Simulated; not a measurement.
# Cs4P6, a composed functional: a self-consistent calculation at fixed positions

Program: an electronic-structure code (development build), plane waves with its own PAW datasets. The cell is a known structure type with other elements put in, at an estimated volume. It was generated, and needn't be a real material.

## Input

Lengths are in Å, energies in eV and positions fractional. Keys for the starting density, mixing and convergence are left out.

```yaml
crystal:
  lattice:
    - [-4.878581, 0.0, 4.55928]
    - [4.878581, 0.0, 4.55928]
    - [0.0, 7.402631, 4.55928]
  atoms:
    - { symbol: Cs, position: [0.718, 0.282, 0.0] }
    - { symbol: Cs, position: [0.282, 0.718, 0.0] }
    - { symbol: Cs, position: [0.75, 0.25, 0.5] }
    - { symbol: Cs, position: [0.25, 0.75, 0.5] }
    - { symbol: P, position: [0.1333, 0.1333, 0.147] }
    - { symbol: P, position: [0.2803, 0.2803, 0.853] }
    - { symbol: P, position: [0.8667, 0.8667, 0.853] }
    - { symbol: P, position: [0.7197, 0.7197, 0.147] }
    - { symbol: P, position: [0.8519, 0.8519, 0.2962] }
    - { symbol: P, position: [0.1481, 0.1481, 0.7038] }
kpoints:
  mp_grid: { grid: [3, 3, 3], shift: [0.0, 0.0, 0.5] }
magnetization:
  spin_polarized: false
scf:
  occupations: { method: fermi_dirac }
  lower_state_search: "off"
hamiltonian:
  pseudopotentials: { kind: paw }
  xc: { exchange: r2scan, correlation: pbesol }
basis:
  ecutwfc: 500
```

## Result

- Free energy: -27360.1417 eV per cell, -2736.0142 eV per atom (its zero depends on the PAW datasets)
- Energy extrapolated to zero smearing: -27360.1411 eV per cell
- Valence electrons: 66
- k-points at the start of the run: 8
- Spin: not polarised

Electrons near each atom are the smooth valence density's integral over a sphere (radii in Å: Cs 1.40, P 1.39). The spheres may overlap, only waves up to 11 Å⁻¹ are summed, and the values aren't ionic charges.

| Atom | Electrons |
|---|---|
| Cs 1 | 6.73 |
| Cs 2 | 6.73 |
| Cs 3 | 6.71 |
| Cs 4 | 6.71 |
| P 5 | 4.71 |
| P 6 | 4.71 |
| P 7 | 4.71 |
| P 8 | 4.71 |
| P 9 | 4.69 |
| P 10 | 4.69 |

Long-wave Fourier components of the smooth valence density, as its integral over the cell times exp(-iG·r), in electrons:

| h k l | d, Å | Re | Im |
|---|---|---|---|
| 0 0 1 | 7.403 | 7.98 | 0.00 |
| 0 1 0 | 6.075 | 5.90 | 0.00 |
| 0 1 1 | 6.075 | 5.90 | 0.00 |
| 1 0 0 | 6.075 | 5.90 | 0.00 |
| 1 0 1 | 6.075 | 5.90 | 0.00 |
| 1 -1 0 | 4.879 | -1.20 | 0.00 |
| 1 1 1 | 4.559 | -4.86 | 0.00 |
| 1 -1 1 | 4.074 | 5.88 | 0.00 |
| 1 -1 -1 | 4.074 | 5.88 | 0.00 |
| 0 1 2 | 3.966 | -6.68 | 0.00 |
| 0 1 -1 | 3.966 | -6.68 | 0.00 |
| 1 0 2 | 3.966 | -6.68 | 0.00 |
| 1 0 -1 | 3.966 | -6.68 | 0.00 |
| 1 1 0 | 3.882 | 10.4 | 0.00 |

This state isn't known to be the ground state.
